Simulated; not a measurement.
# La2Ge2Mg2, PBEsol: a self-consistent calculation at fixed positions

Program: an electronic-structure code (development build), plane waves with its own PAW datasets. The cell is a known structure type with other elements put in, at an estimated volume, with no exact symmetry. It was generated, and needn't be a real material.

## Input

Lengths are in Å, energies in eV and positions fractional. Keys for the starting density, mixing and convergence are left out.

```yaml
crystal:
  lattice:
    - [4.61333417, 0.0056517, 0.00257354]
    - [0.0056517, 4.47868643, -0.01369427]
    - [0.00424685, -0.02260075, 7.36279386]
  atoms:
    - { symbol: La, position: [0.751335, 0.244228, 0.497142] }
    - { symbol: La, position: [0.252939, 0.767044, 0.484776] }
    - { symbol: Ge, position: [0.232284, 0.267706, 0.760928] }
    - { symbol: Ge, position: [0.775831, 0.733506, 0.240866] }
    - { symbol: Mg, position: [0.295355, 0.265787, 0.183062] }
    - { symbol: Mg, position: [0.773941, 0.757431, 0.859558] }
kpoints:
  mp_grid: { grid: [4, 4, 3], shift: [0.0, 0.5, 0.0] }
magnetization:
  spin_polarized: false
scf:
  occupations: { method: fermi_dirac, width: 0.1191 }
  lower_state_search: "off"
hamiltonian:
  pseudopotentials: { kind: paw }
  xc: pbesol
basis:
  ecutwfc: 420
```

## Result

- Free energy: -24654.4334 eV per cell, -4109.0722 eV per atom (its zero depends on the PAW datasets)
- Energy extrapolated to zero smearing: -24654.3324 eV per cell
- Valence electrons: 70
- k-points at the start of the run: 24
- Spin: not polarised

Electrons near each atom are the smooth valence density's integral over a sphere (radii in Å: La 1.40, Ge 1.40, Mg 1.40). The spheres may overlap, only waves up to 11 Å⁻¹ are summed, and the values aren't ionic charges.

| Atom | Electrons |
|---|---|
| La 1 | 8.48 |
| La 2 | 8.48 |
| Ge 3 | 12.88 |
| Ge 4 | 13.04 |
| Mg 5 | 8.85 |
| Mg 6 | 8.73 |

Long-wave Fourier components of the smooth valence density, as its integral over the cell times exp(-iG·r), in electrons:

| h k l | d, Å | Re | Im |
|---|---|---|---|
| 0 0 1 | 7.363 | -6.91 | -2.36 |
| 1 0 0 | 4.613 | 2.07 | 0.14 |
| 0 1 0 | 4.479 | -1.97 | -0.01 |
| 1 0 1 | 3.911 | 8.70 | 4.12 |
| 1 0 -1 | 3.907 | -8.50 | -0.66 |
| 0 1 -1 | 3.837 | -10.2 | 0.90 |
| 0 1 1 | 3.816 | 8.06 | 2.59 |
| 0 0 2 | 3.681 | -17.3 | 3.35 |
| 1 1 0 | 3.217 | -25.1 | 4.31 |
| 1 -1 0 | 3.209 | 25.0 | -2.73 |
| 1 1 -1 | 2.952 | -17.6 | 2.11 |
| 1 -1 1 | 2.948 | 10.7 | -1.22 |
| 1 1 1 | 2.944 | -13.9 | 2.54 |
| 1 -1 -1 | 2.937 | 21.1 | -0.39 |

This state isn't known to be the ground state.
